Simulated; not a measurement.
# H3CaMn, CAM-B3LYP: a self-consistent calculation at fixed positions

Program: an electronic-structure code (development build), plane waves with its own PAW datasets. The cell is a known structure type with other elements put in, at an estimated volume. It was generated, and needn't be a real material.

## Input

Lengths are in Å, energies in eV and positions fractional. Keys for the starting density, mixing and convergence are left out.

```yaml
crystal:
  lattice:
    - [3.590209, 0.0, 0.0]
    - [0.0, 3.590209, 0.0]
    - [0.0, 0.0, 3.590209]
  atoms:
    - { symbol: H, position: [0.5, 0.0, 0.0] }
    - { symbol: H, position: [0.0, 0.5, 0.0] }
    - { symbol: H, position: [0.0, 0.0, 0.5] }
    - { symbol: Ca, position: [0.5, 0.5, 0.5] }
    - { symbol: Mn, position: [0.0, 0.0, 0.0], spin: 4.5 }
kpoints:
  mp_grid: { grid: [3, 3, 3], shift: [0, 0, 0] }
magnetization:
  spin_polarized: true
scf:
  occupations: { method: gaussian, width: 0.0126 }
hamiltonian:
  pseudopotentials: { kind: paw }
  xc: cam_b3lyp
basis:
  ecutwfc: 420
```

## Result

The hybrid ran on the mesh above. Its free energy and density were then corrected to a 5×5×5 mesh, by adding the change that a BLYP run showed between the two meshes.

- Free energy: -5778.1678 eV per cell, -1155.6336 eV per atom (its zero depends on the PAW datasets)
- Valence electrons: 28
- Spin: collinear, with every site's spin moment under 0.01 μB

Electrons near each atom are the smooth valence density's integral over a sphere (radii in Å: H 0.66, Ca 1.40, Mn 1.40). The spheres may overlap, only waves up to 11 Å⁻¹ are summed, and the values aren't ionic charges.

| Atom | Electrons |
|---|---|
| H 1 | 0.72 |
| H 2 | 0.72 |
| H 3 | 0.72 |
| Ca 4 | 8.47 |
| Mn 5 | 14.79 |

Long-wave Fourier components of the smooth valence density, as its integral over the cell times exp(-iG·r), in electrons:

| h k l | d, Å | Re | Im |
|---|---|---|---|
| 0 0 1 | 3.590 | 5.95 | 0.00 |
| 0 1 0 | 3.590 | 5.95 | 0.00 |
| 1 0 0 | 3.590 | 5.95 | 0.00 |
| 0 1 1 | 2.539 | 13.5 | 0.00 |
| 0 1 -1 | 2.539 | 13.5 | 0.00 |
| 1 0 1 | 2.539 | 13.5 | 0.00 |
| 1 0 -1 | 2.539 | 13.5 | 0.00 |
| 1 1 0 | 2.539 | 13.5 | 0.00 |
| 1 -1 0 | 2.539 | 13.5 | 0.00 |
| 1 1 1 | 2.073 | 2.53 | 0.00 |
| 1 1 -1 | 2.073 | 2.53 | 0.00 |
| 1 -1 1 | 2.073 | 2.53 | 0.00 |
| 1 -1 -1 | 2.073 | 2.53 | 0.00 |
| 0 0 2 | 1.795 | 10.7 | 0.00 |

This state isn't known to be the ground state.
